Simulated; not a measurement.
# Pr2Fe4, r2SCAN: a self-consistent calculation at fixed positions

Program: an electronic-structure code (development build), plane waves with its own PAW datasets. The cell matches entry 1523021 of the Crystallography Open Database, at 0.990 times its volume per atom.

## Input

Lengths are in Å, energies in eV and positions fractional. Keys for the starting density, mixing and convergence are left out.

```yaml
crystal:
  lattice:
    - [0.0, 3.8415457, 3.8415457]
    - [3.8415457, 0.0, 3.8415457]
    - [3.8415457, 3.8415457, 0.0]
  atoms:
    - { symbol: Pr, position: [0.0, 0.0, 0.0], spin: 2.0 }
    - { symbol: Pr, position: [0.25, 0.25, 0.25], spin: 2.0 }
    - { symbol: Fe, position: [0.625, 0.625, 0.625], spin: 4.0 }
    - { symbol: Fe, position: [0.125, 0.625, 0.625], spin: 4.0 }
    - { symbol: Fe, position: [0.625, 0.625, 0.125], spin: 4.0 }
    - { symbol: Fe, position: [0.625, 0.125, 0.625], spin: 4.0 }
kpoints:
  mp_grid: { grid: [4, 4, 4], shift: [0.0, 0.0, 0.0] }
magnetization:
  spin_polarized: true
scf:
  occupations: { method: cold, width: 0.0134 }
hamiltonian:
  pseudopotentials: { kind: paw }
  xc: r2scan
basis:
  ecutwfc: 500
```

## Result

- Free energy: -31840.0206 eV per cell, -5306.6701 eV per atom (its zero depends on the PAW datasets)
- Energy extrapolated to zero smearing: -31840.0206 eV per cell
- Valence electrons: 90
- k-points at the start of the run: 36 (the crystal's symmetry wasn't imposed)
- Spin: collinear
- Total spin moment of the cell: about 3.7 μB

Electrons near each atom are the smooth valence density's integral over a sphere (radii in Å: Pr 1.40, Fe 1.40). The spheres may overlap, only waves up to 11 Å⁻¹ are summed, and the values aren't ionic charges. The spin moments are the program's own, from other spheres that don't overlap.

| Atom | Electrons | Spin moment, μB |
|---|---|---|
| Pr 1 | 10.55 | -2.67 |
| Pr 2 | 10.55 | -2.67 |
| Fe 3 | 15.43 | 2.77 |
| Fe 4 | 15.43 | 2.77 |
| Fe 5 | 15.43 | 2.78 |
| Fe 6 | 15.43 | 2.77 |

Long-wave Fourier components of the smooth valence density, as its integral over the cell times exp(-iG·r), in electrons:

| h k l | d, Å | Re | Im |
|---|---|---|---|
| 0 1 0 | 4.436 | -10.6 | 10.6 |
| 1 0 0 | 4.436 | -10.6 | 10.6 |
| 1 1 1 | 4.436 | -10.6 | -10.6 |
| 0 0 1 | 4.436 | -10.6 | 10.6 |
| 1 -1 0 | 2.716 | 9.65 | 0.00 |
| 0 1 -1 | 2.716 | 9.65 | 0.00 |
| 1 0 -1 | 2.716 | 9.64 | 0.00 |
| 1 2 1 | 2.716 | 9.66 | 0.00 |
| 2 1 1 | 2.716 | 9.65 | 0.00 |
| 1 1 2 | 2.716 | 9.64 | 0.00 |
| 0 2 1 | 2.317 | 17.0 | 17.0 |
| 1 1 -1 | 2.317 | 17.0 | -17.0 |
| 1 2 0 | 2.317 | 17.0 | 17.0 |
| 1 -1 1 | 2.317 | 17.0 | -17.0 |

A later search on this cell and these settings reached a state 7.2 meV per atom lower, so the state above isn't the ground state. An open f shell has many self-consistent states, and a run often ends in a higher one.
